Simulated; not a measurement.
# BeTe, a composed functional: a self-consistent calculation at fixed positions

Program: an electronic-structure code (development build), plane waves with its own PAW datasets. The cell matches entry 9008838 of the Crystallography Open Database, at 1.008 times its volume per atom.

## Input

Lengths are in Å, energies in eV and positions fractional. Keys for the starting density, mixing and convergence are left out.

```yaml
crystal:
  lattice:
    - [0.0, 2.7769008, 2.7769008]
    - [2.7769008, 0.0, 2.7769008]
    - [2.7769008, 2.7769008, 0.0]
  atoms:
    - { symbol: Be, position: [0.0, 0.0, 0.0] }
    - { symbol: Te, position: [0.25, 0.25, 0.25] }
kpoints:
  mp_grid: { grid: [6, 6, 6], shift: [0.0, 0.0, 0.0] }
magnetization:
  spin_polarized: false
scf:
  occupations: { method: fermi_dirac }
  lower_state_search: "off"
hamiltonian:
  pseudopotentials: { kind: paw }
  xc: { exchange: r2scan, correlation: pbesol }
basis:
  ecutwfc: 500
```

## Result

- Free energy: -7099.2654 eV per cell, -3549.6327 eV per atom (its zero depends on the PAW datasets)
- Energy extrapolated to zero smearing: -7099.2654 eV per cell
- Valence electrons: 18
- k-points at the start of the run: 16
- Spin: not polarised

Electrons near each atom are the smooth valence density's integral over a sphere (radii in Å: Be 1.31, Te 1.40). The spheres may overlap, only waves up to 11 Å⁻¹ are summed, and the values aren't ionic charges.

| Atom | Electrons |
|---|---|
| Be 1 | 2.01 |
| Te 2 | 14.36 |

Long-wave Fourier components of the smooth valence density, as its integral over the cell times exp(-iG·r), in electrons:

| h k l | d, Å | Re | Im |
|---|---|---|---|
| 0 1 0 | 3.207 | 0.67 | -9.98 |
| 1 0 0 | 3.207 | 0.67 | -9.98 |
| 0 0 1 | 3.207 | 0.67 | -9.98 |
| 1 1 1 | 3.207 | 0.67 | 9.98 |
| 0 1 1 | 2.777 | -8.35 | 0.00 |
| 1 0 1 | 2.777 | -8.35 | 0.00 |
| 1 1 0 | 2.777 | -8.35 | 0.00 |
| 1 -1 0 | 1.964 | 5.82 | 0.00 |
| 0 1 -1 | 1.964 | 5.82 | 0.00 |
| 1 0 -1 | 1.964 | 5.82 | 0.00 |
| 1 1 2 | 1.964 | 5.82 | 0.00 |
| 1 2 1 | 1.964 | 5.82 | 0.00 |
| 2 1 1 | 1.964 | 5.82 | 0.00 |
| 1 -1 1 | 1.675 | -0.12 | -4.53 |

This state isn't known to be the ground state.
